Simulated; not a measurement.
# Tb2Ge2Se7K2, PBE: a self-consistent calculation at fixed positions

Program: an electronic-structure code (development build), plane waves with its own PAW datasets. The cell is a crystal's, with a point defect. It was generated, and needn't be a real material.

## Input

Lengths are in Å, energies in eV and positions fractional. Keys for the starting density, mixing and convergence are left out.

```yaml
crystal:
  lattice:
    - [6.679124, -0.014565, -0.005283]
    - [-0.014956, 6.862828, -0.006397]
    - [-2.755871, -0.0019, 8.481311]
  atoms:
    - { symbol: Tb, position: [0.217179, 0.145253, 0.544711] }
    - { symbol: Tb, position: [0.775025, 0.636261, 0.455624] }
    - { symbol: Ge, position: [0.222223, 0.590032, 0.320888] }
    - { symbol: Ge, position: [0.777554, 0.093341, 0.676501] }
    - { symbol: Se, position: [0.024283, 0.880364, 0.303714] }
    - { symbol: Se, position: [0.983066, 0.370165, 0.709199] }
    - { symbol: Se, position: [0.037276, 0.847218, 0.725879] }
    - { symbol: Se, position: [0.977936, 0.358069, 0.285362] }
    - { symbol: Se, position: [0.570409, 0.101027, 0.836541] }
    - { symbol: Se, position: [0.420337, 0.606998, 0.157952] }
    - { symbol: Se, position: [0.428392, 0.554867, 0.570682] }
    - { symbol: K, position: [0.247702, 0.122263, 0.064673] }
    - { symbol: K, position: [0.737263, 0.615129, 0.942778] }
kpoints:
  mp_grid: { grid: [3, 3, 2], shift: [0.0, 0.5, 0.5] }
magnetization:
  spin_polarized: false
scf:
  occupations: { method: fermi_dirac }
  lower_state_search: "off"
hamiltonian:
  pseudopotentials: { kind: paw }
  xc: pbe
basis:
  ecutwfc: 420
```

## Result

- Free energy: -69839.1928 eV per cell, -5372.2456 eV per atom (its zero depends on the PAW datasets)
- Energy extrapolated to zero smearing: -69838.3104 eV per cell
- Valence electrons: 196
- k-points at the start of the run: 9
- Spin: not polarised

Electrons near each atom are the smooth valence density's integral over a sphere (radii in Å: Tb 1.40, Ge 1.40, Se 1.40, K 1.40). The spheres may overlap, only waves up to 11 Å⁻¹ are summed, and the values aren't ionic charges.

| Atom | Electrons |
|---|---|
| Tb 1 | 16.83 |
| Tb 2 | 16.81 |
| Ge 3 | 13.52 |
| Ge 4 | 13.15 |
| Se 5 | 15.15 |
| Se 6 | 15.14 |
| Se 7 | 15.07 |
| Se 8 | 15.23 |
| Se 9 | 15.09 |
| Se 10 | 15.13 |
| Se 11 | 15.18 |
| K 12 | 7.80 |
| K 13 | 7.81 |

Long-wave Fourier components of the smooth valence density, as its integral over the cell times exp(-iG·r), in electrons:

| h k l | d, Å | Re | Im |
|---|---|---|---|
| 0 0 1 | 8.479 | -42.1 | 7.05 |
| 0 1 0 | 6.863 | -14.8 | 4.31 |
| 1 0 0 | 6.351 | 28.3 | -8.97 |
| 1 0 -1 | 6.064 | 1.83 | 11.1 |
| 0 1 -1 | 5.339 | -12.5 | -33.8 |
| 0 1 1 | 5.330 | 36.1 | 27.5 |
| 1 -1 0 | 4.672 | 14.8 | 6.19 |
| 1 1 0 | 4.650 | 7.99 | -5.11 |
| 1 -1 -1 | 4.551 | -26.9 | 9.14 |
| 1 1 -1 | 4.537 | 10.4 | 13.7 |
| 1 0 1 | 4.463 | -45.0 | -0.65 |
| 0 0 2 | 4.240 | -29.2 | -7.91 |
| 1 0 -2 | 4.173 | -19.5 | -13.0 |
| 1 -1 1 | 3.749 | -10.1 | -12.1 |

This state isn't known to be the ground state.
